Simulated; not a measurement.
# Se4In4Br4, r2SCAN: a self-consistent calculation at fixed positions

Program: an electronic-structure code (development build), plane waves with its own PAW datasets. The cell is a known structure type with other elements put in, then strained and with its atoms displaced. It was generated, and needn't be a real material.

## Input

Lengths are in Å, energies in eV and positions fractional. Keys for the starting density, mixing and convergence are left out.

```yaml
crystal:
  lattice:
    - [7.09929, 0.001688, -0.001307]
    - [0.00174, 7.374353, 0.040317]
    - [3.363295, 0.040138, 6.960722]
  atoms:
    - { symbol: Se, position: [0.744352, 0.148794, 0.477109] }
    - { symbol: Se, position: [0.734102, 0.612245, 0.044176] }
    - { symbol: Se, position: [0.226588, 0.859824, 0.552004] }
    - { symbol: Se, position: [0.311405, 0.363999, 0.921549] }
    - { symbol: In, position: [0.797334, 0.326457, 0.135965] }
    - { symbol: In, position: [0.666422, 0.805866, 0.373848] }
    - { symbol: In, position: [0.084842, 0.709825, 0.934424] }
    - { symbol: In, position: [0.319713, 0.236673, 0.649773] }
    - { symbol: Br, position: [0.718591, 0.098923, 0.940218] }
    - { symbol: Br, position: [0.780743, 0.617605, 0.593804] }
    - { symbol: Br, position: [0.250293, 0.894673, 0.062097] }
    - { symbol: Br, position: [0.300247, 0.415172, 0.411036] }
kpoints:
  mp_grid: { grid: [3, 3, 3], shift: [0.5, 0.0, 0.0] }
magnetization:
  spin_polarized: false
scf:
  occupations: { method: fermi_dirac }
  lower_state_search: "off"
hamiltonian:
  pseudopotentials: { kind: paw }
  xc: r2scan
basis:
  ecutwfc: 500
```

## Result

- Free energy: -55537.1583 eV per cell, -4628.0965 eV per atom (its zero depends on the PAW datasets)
- Energy extrapolated to zero smearing: -55537.1579 eV per cell
- Valence electrons: 144
- k-points at the start of the run: 14
- Spin: not polarised

Electrons near each atom are the smooth valence density's integral over a sphere (radii in Å: Se 1.40, In 1.40, Br 1.40). The spheres may overlap, only waves up to 11 Å⁻¹ are summed, and the values aren't ionic charges.

| Atom | Electrons |
|---|---|
| Se 1 | 14.87 |
| Se 2 | 15.25 |
| Se 3 | 14.83 |
| Se 4 | 15.07 |
| In 5 | 11.46 |
| In 6 | 11.25 |
| In 7 | 11.59 |
| In 8 | 11.64 |
| Br 9 | 6.10 |
| Br 10 | 6.06 |
| Br 11 | 6.20 |
| Br 12 | 6.22 |

Long-wave Fourier components of the smooth valence density, as its integral over the cell times exp(-iG·r), in electrons:

| h k l | d, Å | Re | Im |
|---|---|---|---|
| 0 1 0 | 7.374 | -5.99 | -0.65 |
| 0 0 1 | 6.961 | 2.68 | 2.80 |
| 1 0 0 | 6.393 | -4.60 | 5.52 |
| 1 0 1 | 6.255 | 41.1 | 3.20 |
| 0 1 1 | 5.090 | -22.8 | 3.23 |
| 0 1 -1 | 5.034 | -33.8 | 0.97 |
| 1 -1 0 | 4.841 | 0.12 | -15.1 |
| 1 1 0 | 4.820 | -0.91 | 9.25 |
| 1 1 1 | 4.783 | -23.1 | -4.85 |
| 1 -1 1 | 4.757 | 18.3 | -4.45 |
| 1 0 -1 | 3.933 | -20.5 | 1.03 |
| 1 0 2 | 3.837 | 5.87 | -0.41 |
| 0 2 0 | 3.687 | -29.2 | 7.05 |
| 2 0 1 | 3.548 | 1.02 | 5.01 |

This state isn't known to be the ground state.
